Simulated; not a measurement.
# Fe2Cr4S8, revPBE: a self-consistent calculation at fixed positions

Program: an electronic-structure code (development build), plane waves with its own PAW datasets. The cell is strained, with displaced atoms. It was generated, and needn't be a real material.

## Input

Lengths are in Å, energies in eV and positions fractional. Keys for the starting density, mixing and convergence are left out.

```yaml
crystal:
  lattice:
    - [-0.042505, 5.035855, 5.029041]
    - [5.071974, -0.053719, 5.040255]
    - [4.964297, 4.939393, 0.053957]
  atoms:
    - { symbol: Fe, position: [0.004797, 0.001633, 0.004485] }
    - { symbol: Fe, position: [0.246432, 0.245139, 0.257447] }
    - { symbol: Cr, position: [0.621823, 0.625458, 0.625017] }
    - { symbol: Cr, position: [0.123204, 0.618768, 0.628588] }
    - { symbol: Cr, position: [0.621768, 0.621658, 0.127552] }
    - { symbol: Cr, position: [0.62891, 0.122205, 0.623262] }
    - { symbol: S, position: [0.386165, 0.387182, 0.374049] }
    - { symbol: S, position: [0.400164, 0.868835, 0.859523] }
    - { symbol: S, position: [0.383974, 0.377269, 0.855625] }
    - { symbol: S, position: [0.864997, 0.39746, 0.870584] }
    - { symbol: S, position: [0.846568, 0.384541, 0.38708] }
    - { symbol: S, position: [0.866511, 0.866352, 0.867791] }
    - { symbol: S, position: [0.383801, 0.853976, 0.382025] }
    - { symbol: S, position: [0.866253, 0.867215, 0.397484] }
kpoints:
  mp_grid: { grid: [3, 3, 3], shift: [0.5, 0.0, 0.5] }
magnetization:
  spin_polarized: false
scf:
  occupations: { method: gaussian, width: 0.0183 }
  lower_state_search: "off"
hamiltonian:
  pseudopotentials: { kind: paw }
  xc: revpbe
basis:
  ecutwfc: 420
```

## Result

- Free energy: -29730.4927 eV per cell, -2123.6066 eV per atom (its zero depends on the PAW datasets)
- Energy extrapolated to zero smearing: -29730.4904 eV per cell
- Valence electrons: 136
- k-points at the start of the run: 14
- Spin: not polarised

Electrons near each atom are the smooth valence density's integral over a sphere (radii in Å: Fe 1.40, Cr 1.40, S 1.32). The spheres may overlap, only waves up to 11 Å⁻¹ are summed, and the values aren't ionic charges.

| Atom | Electrons |
|---|---|
| Fe 1 | 15.64 |
| Fe 2 | 15.64 |
| Cr 3 | 13.37 |
| Cr 4 | 13.30 |
| Cr 5 | 13.38 |
| Cr 6 | 13.35 |
| S 7 | 5.41 |
| S 8 | 5.41 |
| S 9 | 5.39 |
| S 10 | 5.40 |
| S 11 | 5.41 |
| S 12 | 5.36 |
| S 13 | 5.39 |
| S 14 | 5.43 |

Long-wave Fourier components of the smooth valence density, as its integral over the cell times exp(-iG·r), in electrons:

| h k l | d, Å | Re | Im |
|---|---|---|---|
| 0 1 0 | 5.863 | -4.83 | 4.46 |
| 1 0 0 | 5.846 | -5.09 | 4.87 |
| 1 1 1 | 5.780 | -4.55 | -6.11 |
| 0 0 1 | 5.698 | -5.51 | 4.38 |
| 0 1 1 | 5.037 | -0.42 | -0.34 |
| 1 0 1 | 5.013 | 0.12 | -0.48 |
| 1 1 0 | 5.007 | 0.20 | -1.30 |
| 1 -1 0 | 3.608 | 25.2 | 0.31 |
| 1 2 1 | 3.575 | 24.9 | 0.57 |
| 2 1 1 | 3.558 | 24.9 | -1.53 |
| 1 0 -1 | 3.528 | 24.9 | -0.27 |
| 0 1 -1 | 3.527 | 24.7 | 0.74 |
| 1 1 2 | 3.501 | 24.7 | -1.92 |
| 0 2 1 | 3.068 | 23.7 | 24.2 |

This state isn't known to be the ground state.
